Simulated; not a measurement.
# W3I3, PBE +U: a self-consistent calculation at fixed positions

Program: an electronic-structure code (development build), plane waves with its own PAW datasets. The cell is a slab in vacuum. It was generated, and needn't be a real material.

## Input

Lengths are in Å, energies in eV and positions fractional. Keys for the starting density, mixing and convergence are left out.

```yaml
crystal:
  lattice:
    - [4.243478, 0.0, 0.0]
    - [-2.129858, 3.674763, 0.0]
    - [0.0, 0.0, 25.78971618]
  atoms:
    - { symbol: W, position: [0.868869, 0.075223, 0.32958874], spin: 1.0 }
    - { symbol: W, position: [0.59907, 0.459175, 0.48028567], spin: 1.0 }
    - { symbol: W, position: [0.192155, 0.712211, 0.61005846], spin: -1.0 }
    - { symbol: I, position: [0.202454, 0.789729, 0.38406451] }
    - { symbol: I, position: [0.860796, 0.122458, 0.51651106] }
    - { symbol: I, position: [0.556955, 0.389918, 0.67041126] }
kpoints:
  mp_grid: { grid: [5, 5, 1], shift: [0.0, 0.5, 0.0] }
magnetization:
  spin_polarized: true
scf:
  occupations: { method: fermi_dirac }
hamiltonian:
  pseudopotentials: { kind: paw }
  xc: pbe
  hubbard:
    sites: [{ species: W, l: d, u_eff: 1.03 }]
    projectors: all-electron-ortho-atomic
efield:
  axis: 3
  dipole_correction: true
basis:
  ecutwfc: 420
```

## Result

- Free energy: -53675.2923 eV per cell, -8945.8820 eV per atom (its zero depends on the PAW datasets)
- Energy extrapolated to zero smearing: -53675.1904 eV per cell
- Valence electrons: 93
- k-points at the start of the run: 13
- Spin: collinear
- Total spin moment of the cell: about 2.8 μB

Electrons near each atom are the smooth valence density's integral over a sphere (radii in Å: W 1.40, I 1.40). The spheres may overlap, only waves up to 11 Å⁻¹ are summed, and the values aren't ionic charges. The spin moments are the program's own, from other spheres that don't overlap.

| Atom | Electrons | Spin moment, μB |
|---|---|---|
| W 1 | 12.11 | 2.84 |
| W 2 | 12.44 | 1.36 |
| W 3 | 12.06 | -2.96 |
| I 4 | 15.13 | 0.04 |
| I 5 | 15.33 | -0.02 |
| I 6 | 15.11 | -0.03 |

Long-wave Fourier components of the smooth valence density, as its integral over the cell times exp(-iG·r), in electrons:

| h k l | d, Å | Re | Im |
|---|---|---|---|
| 0 0 1 | 25.790 | -68.5 | 0.28 |
| 0 0 2 | 12.895 | 17.4 | 0.49 |
| 0 0 3 | 8.597 | 16.7 | -1.70 |
| 0 0 4 | 6.447 | -12.6 | 1.39 |
| 0 0 5 | 5.158 | -13.3 | 1.38 |
| 0 0 6 | 4.298 | 30.8 | -4.80 |
| 0 0 7 | 3.684 | -27.6 | 5.62 |
| 1 -1 0 | 3.678 | -5.72 | -4.14 |
| 0 1 0 | 3.675 | -0.58 | -1.94 |
| 1 0 0 | 3.671 | 1.91 | 5.34 |
| 1 -1 1 | 3.642 | 16.4 | 4.69 |
| 1 -1 -1 | 3.642 | -5.49 | -1.79 |
| 0 1 1 | 3.638 | 5.83 | -15.3 |
| 0 1 -1 | 3.638 | -5.45 | 16.9 |

This state isn't known to be the ground state.
